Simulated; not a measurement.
# Mg8Pb4, PBE: a self-consistent calculation at fixed positions

Program: an electronic-structure code (development build), plane waves with its own PAW datasets. The cell is a known structure type with other elements put in, then strained and with its atoms displaced. It was generated, and needn't be a real material.

## Input

Lengths are in Å, energies in eV and positions fractional. Keys for the starting density, mixing and convergence are left out.

```yaml
crystal:
  lattice:
    - [3.151942, 5.459066, 0.00951]
    - [-3.153012, 5.459683, 0.002825]
    - [0.010802, 0.011509, 10.194041]
  atoms:
    - { symbol: Mg, position: [0.858312, 0.808667, 0.249824] }
    - { symbol: Mg, position: [0.192598, 0.656426, 0.700884] }
    - { symbol: Mg, position: [0.363599, 0.813033, 0.249906] }
    - { symbol: Mg, position: [0.189994, 0.13805, 0.739913] }
    - { symbol: Mg, position: [0.880943, 0.331682, 0.276492] }
    - { symbol: Mg, position: [0.719397, 0.119931, 0.75861] }
    - { symbol: Pb, position: [0.352614, 0.327299, 0.065522] }
    - { symbol: Pb, position: [0.696862, 0.65098, 0.563329] }
    - { symbol: Pb, position: [0.376936, 0.312142, 0.438129] }
    - { symbol: Pb, position: [0.66948, 0.648607, 0.935557] }
    - { symbol: Mg, position: [0.997406, 0.984502, 0.009667] }
    - { symbol: Mg, position: [0.019832, 0.017363, 0.506938] }
kpoints:
  mp_grid: { grid: [4, 4, 2], shift: [0.0, 0.5, 0.0] }
magnetization:
  spin_polarized: false
scf:
  occupations: { method: fermi_dirac }
  lower_state_search: "off"
hamiltonian:
  pseudopotentials: { kind: paw }
  xc: pbe
basis:
  ecutwfc: 420
```

## Result

- Free energy: -63015.1069 eV per cell, -5251.2589 eV per atom (its zero depends on the PAW datasets)
- Energy extrapolated to zero smearing: -63015.0069 eV per cell
- Valence electrons: 136
- k-points at the start of the run: 16
- Spin: not polarised

Electrons near each atom are the smooth valence density's integral over a sphere (radii in Å: Mg 1.40, Pb 1.40). The spheres may overlap, only waves up to 11 Å⁻¹ are summed, and the values aren't ionic charges.

| Atom | Electrons |
|---|---|
| Mg 1 | 8.79 |
| Mg 2 | 8.80 |
| Mg 3 | 8.78 |
| Mg 4 | 8.79 |
| Mg 5 | 8.80 |
| Mg 6 | 8.79 |
| Pb 7 | 11.88 |
| Pb 8 | 11.91 |
| Pb 9 | 11.92 |
| Pb 10 | 11.89 |
| Mg 11 | 8.77 |
| Mg 12 | 8.88 |

Long-wave Fourier components of the smooth valence density, as the integral over the cell of the density times exp(-iG·r), in electrons:

| h k l | d, Å | Re | Im |
|---|---|---|---|
| 0 0 1 | 10.194 | -4.74 | -0.49 |
| 0 1 0 | 5.460 | 3.84 | 0.95 |
| 1 0 0 | 5.460 | 4.11 | 1.12 |
| 1 1 0 | 5.459 | 4.07 | -1.80 |
| 0 0 2 | 5.097 | -1.65 | -4.38 |
| 1 0 1 | 4.819 | -3.39 | 2.35 |
| 1 1 1 | 4.817 | 0.37 | 4.65 |
| 0 1 -1 | 4.815 | 1.46 | -2.12 |
| 0 1 1 | 4.812 | 0.89 | 4.72 |
| 1 1 -1 | 4.808 | -0.48 | -0.94 |
| 1 0 -1 | 4.807 | -1.63 | 1.57 |
| 1 0 2 | 3.731 | -15.1 | -1.97 |
| 1 1 2 | 3.730 | 3.58 | 1.03 |
| 0 1 -2 | 3.727 | -12.6 | -3.60 |

This state isn't known to be the ground state.
